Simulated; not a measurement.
# Mn12Th, a composed functional: a self-consistent calculation at fixed positions

Program: an electronic-structure code (development build), plane waves with its own PAW datasets. The cell is disordered. It was generated, and needn't be a real material.

## Input

Lengths are in Å, energies in eV and positions fractional. Keys for the starting density, mixing and convergence are left out.

```yaml
crystal:
  lattice:
    - [5.464482, -0.286804, -0.219451]
    - [-0.257266, 6.638692, -0.508559]
    - [0.345772, 0.096133, 5.40956]
  atoms:
    - { symbol: Mn, position: [0.931429, 0.920003, 0.29864] }
    - { symbol: Mn, position: [0.990078, 0.137668, 0.956429] }
    - { symbol: Mn, position: [0.766804, 0.730406, 0.665223] }
    - { symbol: Mn, position: [0.965506, 0.406742, 0.677541] }
    - { symbol: Th, position: [0.51317, 0.269135, 0.957052] }
    - { symbol: Mn, position: [0.021953, 0.656379, 0.003359] }
    - { symbol: Mn, position: [0.341448, 0.613595, 0.578358] }
    - { symbol: Mn, position: [0.398151, 0.85569, 0.922174] }
    - { symbol: Mn, position: [0.594884, 0.308769, 0.458998] }
    - { symbol: Mn, position: [0.647973, 0.619003, 0.247269] }
    - { symbol: Mn, position: [0.203798, 0.132572, 0.561813] }
    - { symbol: Mn, position: [0.498213, 0.942351, 0.349069] }
    - { symbol: Mn, position: [0.13159, 0.398032, 0.262752] }
kpoints:
  mp_grid: { grid: [4, 3, 4], shift: [0.5, 0.5, 0.0] }
magnetization:
  spin_polarized: false
scf:
  occupations: { method: fermi_dirac }
  lower_state_search: "off"
hamiltonian:
  pseudopotentials: { kind: paw }
  xc: { exchange: { b88: 0.51, rpw86: 0.49 }, correlation: vwn5 }
basis:
  ecutwfc: 420
```

## Result

- Free energy: -60697.0449 eV per cell, -4669.0035 eV per atom (its zero depends on the PAW datasets)
- Energy extrapolated to zero smearing: -60696.6145 eV per cell
- Valence electrons: 192
- k-points at the start of the run: 24
- Spin: not polarised

Electrons near each atom are the smooth valence density's integral over a sphere (radii in Å: Mn 1.40, Th 1.40). The spheres may overlap, only waves up to 11 Å⁻¹ are summed, and the values aren't ionic charges.

| Atom | Electrons |
|---|---|
| Mn 1 | 14.70 |
| Mn 2 | 14.71 |
| Mn 3 | 14.60 |
| Mn 4 | 14.99 |
| Th 5 | 8.88 |
| Mn 6 | 14.83 |
| Mn 7 | 14.74 |
| Mn 8 | 14.62 |
| Mn 9 | 14.89 |
| Mn 10 | 14.89 |
| Mn 11 | 14.88 |
| Mn 12 | 14.76 |
| Mn 13 | 14.75 |

Long-wave Fourier components of the smooth valence density, as its integral over the cell times exp(-iG·r), in electrons:

| h k l | d, Å | Re | Im |
|---|---|---|---|
| 0 1 0 | 6.626 | -6.82 | 7.23 |
| 1 0 0 | 5.455 | 7.23 | -2.33 |
| 0 0 1 | 5.410 | -16.2 | -6.93 |
| 1 -1 0 | 4.402 | 6.41 | 7.08 |
| 0 1 -1 | 4.318 | 5.11 | 14.9 |
| 0 1 1 | 4.074 | 9.98 | 3.50 |
| 1 1 0 | 4.043 | -18.4 | -17.4 |
| 1 0 1 | 3.875 | 25.2 | 6.10 |
| 1 0 -1 | 3.808 | 11.7 | -9.20 |
| 1 -1 1 | 3.508 | -12.8 | -11.6 |
| 1 -1 -1 | 3.329 | -14.8 | 11.3 |
| 0 2 0 | 3.313 | -9.20 | -0.07 |
| 1 1 -1 | 3.275 | -9.47 | -0.81 |
| 1 1 1 | 3.203 | 17.6 | 0.15 |

This state isn't known to be the ground state.
